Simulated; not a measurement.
# S4GeCdCu2, PBE: a self-consistent calculation at fixed positions

Program: an electronic-structure code (development build), plane waves with its own PAW datasets. The cell is a known structure type with other elements put in, then strained and with its atoms displaced. It was generated, and needn't be a real material.

## Input

Lengths are in Å, energies in eV and positions fractional. Keys for the starting density, mixing and convergence are left out.

```yaml
crystal:
  lattice:
    - [-0.028962, 5.434799, -0.044221]
    - [5.518172, -0.028962, 0.019353]
    - [2.726014, 2.745397, -5.250515]
  atoms:
    - { symbol: S, position: [0.428041, 0.390902, 0.706494] }
    - { symbol: S, position: [0.584105, 0.149203, 0.29519] }
    - { symbol: S, position: [0.828852, 0.870186, 0.695365] }
    - { symbol: S, position: [0.124262, 0.619364, 0.244635] }
    - { symbol: Ge, position: [0.549826, 0.502016, 0.971971] }
    - { symbol: Cd, position: [0.036187, 0.034015, 0.955594] }
    - { symbol: Cu, position: [0.723434, 0.19515, 0.532184] }
    - { symbol: Cu, position: [0.298492, 0.756834, 0.481952] }
kpoints:
  mp_grid: { grid: [4, 4, 4], shift: [0.5, 0.0, 0.5] }
magnetization:
  spin_polarized: false
scf:
  occupations: { method: cold, width: 0.0543 }
  lower_state_search: "off"
hamiltonian:
  pseudopotentials: { kind: paw }
  xc: pbe
basis:
  ecutwfc: 420
```

## Result

- Free energy: -29409.0326 eV per cell, -3676.1291 eV per atom (its zero depends on the PAW datasets)
- Energy extrapolated to zero smearing: -29409.0326 eV per cell
- Valence electrons: 96
- k-points at the start of the run: 32
- Spin: not polarised

Electrons near each atom are the smooth valence density's integral over a sphere (radii in Å: S 1.32, Ge 1.40, Cd 1.40, Cu 1.40). The spheres may overlap, only waves up to 11 Å⁻¹ are summed, and the values aren't ionic charges.

| Atom | Electrons |
|---|---|
| S 1 | 5.61 |
| S 2 | 5.60 |
| S 3 | 5.93 |
| S 4 | 5.31 |
| Ge 5 | 13.24 |
| Cd 6 | 18.78 |
| Cu 7 | 19.54 |
| Cu 8 | 18.69 |

Long-wave Fourier components of the smooth valence density, as the integral over the cell of the density times exp(-iG·r), in electrons:

| h k l | d, Å | Re | Im |
|---|---|---|---|
| 0 0 1 | 5.237 | -9.51 | 8.01 |
| 0 1 0 | 4.896 | 10.2 | -2.48 |
| 0 1 1 | 4.868 | 2.35 | 0.12 |
| 1 0 1 | 4.856 | 6.55 | -0.69 |
| 1 0 0 | 4.792 | -5.18 | 1.35 |
| 1 -1 0 | 3.892 | -5.40 | 2.34 |
| 1 1 1 | 3.852 | -4.18 | -7.31 |
| 1 -1 1 | 3.149 | 49.5 | 5.63 |
| 1 1 2 | 3.113 | 54.5 | -7.94 |
| 1 -1 -1 | 3.100 | 50.3 | -23.6 |
| 1 1 0 | 3.093 | 48.2 | 3.90 |
| 0 1 -1 | 2.960 | -7.38 | -6.24 |
| 1 0 2 | 2.959 | 6.56 | 2.53 |
| 0 1 2 | 2.941 | 2.51 | 1.94 |

This state isn't known to be the ground state.
